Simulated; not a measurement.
# Li3PrBi2, r2SCAN: a self-consistent calculation at fixed positions

Program: an electronic-structure code (development build), plane waves with its own PAW datasets. The cell is strained, with displaced atoms. It was generated, and needn't be a real material.

## Input

Lengths are in Å, energies in eV and positions fractional. Keys for the starting density, mixing and convergence are left out.

```yaml
crystal:
  lattice:
    - [2.251687, 3.90588, -0.013705]
    - [-2.26609, 3.914195, -0.008832]
    - [-0.007763, -0.020729, 7.169714]
  atoms:
    - { symbol: Li, position: [0.337509, 0.338937, 0.641832] }
    - { symbol: Li, position: [0.66587, 0.656722, 0.355645] }
    - { symbol: Li, position: [0.002774, 0.004992, 0.500506] }
    - { symbol: Pr, position: [0.002274, 0.999288, 0.004526] }
    - { symbol: Bi, position: [0.318336, 0.333774, 0.253653] }
    - { symbol: Bi, position: [0.683287, 0.668367, 0.748954] }
kpoints:
  mp_grid: { grid: [5, 5, 3], shift: [0.5, 0.0, 0.5] }
magnetization:
  spin_polarized: false
scf:
  occupations: { method: fermi_dirac }
  lower_state_search: standard
hamiltonian:
  pseudopotentials: { kind: paw }
  xc: r2scan
basis:
  ecutwfc: 500
```

## Result

- Free energy: -32389.4766 eV per cell, -5398.2461 eV per atom (its zero depends on the PAW datasets)
- Energy extrapolated to zero smearing: -32389.3014 eV per cell
- Valence electrons: 52
- k-points at the start of the run: 38
- Spin: not polarised

Electrons near each atom are the smooth valence density's integral over a sphere (radii in Å: Li 1.40, Pr 1.40, Bi 1.40). The spheres may overlap, only waves up to 11 Å⁻¹ are summed, and the values aren't ionic charges.

| Atom | Electrons |
|---|---|
| Li 1 | 2.90 |
| Li 2 | 2.90 |
| Li 3 | 2.60 |
| Pr 4 | 10.43 |
| Bi 5 | 13.16 |
| Bi 6 | 13.14 |

Long-wave Fourier components of the smooth valence density, as its integral over the cell times exp(-iG·r), in electrons:

| h k l | d, Å | Re | Im |
|---|---|---|---|
| 0 0 1 | 7.170 | 4.56 | -0.32 |
| 0 1 0 | 3.918 | -2.73 | 0.01 |
| 1 1 0 | 3.910 | -4.14 | -0.05 |
| 1 0 0 | 3.906 | -0.88 | -0.08 |
| 0 0 2 | 3.585 | -10.9 | -0.12 |
| 1 1 -1 | 3.441 | -6.05 | 0.25 |
| 0 1 -1 | 3.440 | 19.4 | 0.29 |
| 0 1 1 | 3.437 | -7.05 | 0.23 |
| 1 0 -1 | 3.437 | 20.0 | 0.20 |
| 1 1 1 | 3.424 | 17.8 | -0.46 |
| 1 0 1 | 3.423 | -7.85 | -0.03 |
| 1 1 -2 | 2.650 | 11.9 | 0.21 |
| 1 0 -2 | 2.647 | 14.8 | 0.16 |
| 0 1 -2 | 2.646 | 16.0 | 0.30 |

This state isn't known to be the ground state.
